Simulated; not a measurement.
# Te4Rb4N2, PBE: a self-consistent calculation at fixed positions

Program: an electronic-structure code (development build), plane waves with its own PAW datasets. The cell is a known structure type with other elements put in, at an estimated volume. It was generated, and needn't be a real material.

## Input

Lengths are in Å, energies in eV and positions fractional. Keys for the starting density, mixing and convergence are left out.

```yaml
crystal:
  lattice:
    - [0.0, 0.0, 6.973883]
    - [7.587763, 0.0, 0.0]
    - [3.793882, 7.156018, -3.486942]
  atoms:
    - { symbol: Te, position: [0.8911, 0.31, 0.7822] }
    - { symbol: Te, position: [0.1089, 0.69, 0.2178] }
    - { symbol: Te, position: [0.6089, 0.0922, 0.2178] }
    - { symbol: Te, position: [0.3911, 0.9078, 0.7822] }
    - { symbol: Rb, position: [0.1445, 0.1835, 0.289] }
    - { symbol: Rb, position: [0.8555, 0.8165, 0.711] }
    - { symbol: Rb, position: [0.3555, 0.4725, 0.711] }
    - { symbol: Rb, position: [0.6445, 0.5275, 0.289] }
    - { symbol: "N", position: [0.25, 0.0, 0.0] }
    - { symbol: "N", position: [0.75, 0.0, 0.0] }
kpoints:
  mp_grid: { grid: [3, 3, 3], shift: [0.0, 0.0, 0.5] }
magnetization:
  spin_polarized: false
scf:
  occupations: { method: fermi_dirac }
  lower_state_search: "off"
hamiltonian:
  pseudopotentials: { kind: paw }
  xc: pbe
basis:
  ecutwfc: 420
```

## Result

- Free energy: -41754.0734 eV per cell, -4175.4073 eV per atom (its zero depends on the PAW datasets)
- Energy extrapolated to zero smearing: -41753.9019 eV per cell
- Valence electrons: 110
- k-points at the start of the run: 8
- Spin: not polarised

Electrons near each atom are the smooth valence density's integral over a sphere (radii in Å: Te 1.40, Rb 1.40, N 1.02). The spheres may overlap, only waves up to 11 Å⁻¹ are summed, and the values aren't ionic charges.

| Atom | Electrons |
|---|---|
| Te 1 | 13.97 |
| Te 2 | 13.97 |
| Te 3 | 13.97 |
| Te 4 | 13.97 |
| Rb 5 | 7.46 |
| Rb 6 | 7.46 |
| Rb 7 | 7.46 |
| Rb 8 | 7.46 |
| N 9 | 4.19 |
| N 10 | 4.19 |

Long-wave Fourier components of the smooth valence density, as its integral over the cell times exp(-iG·r), in electrons:

| h k l | d, Å | Re | Im |
|---|---|---|---|
| 0 0 1 | 7.156 | 13.7 | 0.00 |
| 0 1 0 | 6.704 | 14.1 | 0.00 |
| 0 1 1 | 6.704 | 14.1 | 0.00 |
| 1 1 1 | 4.172 | 24.6 | 0.00 |
| 1 1 -1 | 4.172 | -24.6 | 0.00 |
| 1 -1 0 | 4.172 | -24.6 | 0.00 |
| 1 -1 -2 | 4.172 | 24.6 | 0.00 |
| 0 1 -1 | 4.039 | 10.7 | 0.00 |
| 0 1 2 | 4.039 | 10.7 | 0.00 |
| 0 2 1 | 3.794 | -40.9 | 0.00 |
| 0 0 2 | 3.578 | -50.1 | 0.00 |
| 2 0 -1 | 3.487 | 54.8 | 0.00 |
| 0 2 0 | 3.352 | 2.79 | 0.00 |
| 0 2 2 | 3.352 | 2.79 | 0.00 |

This state isn't known to be the ground state.
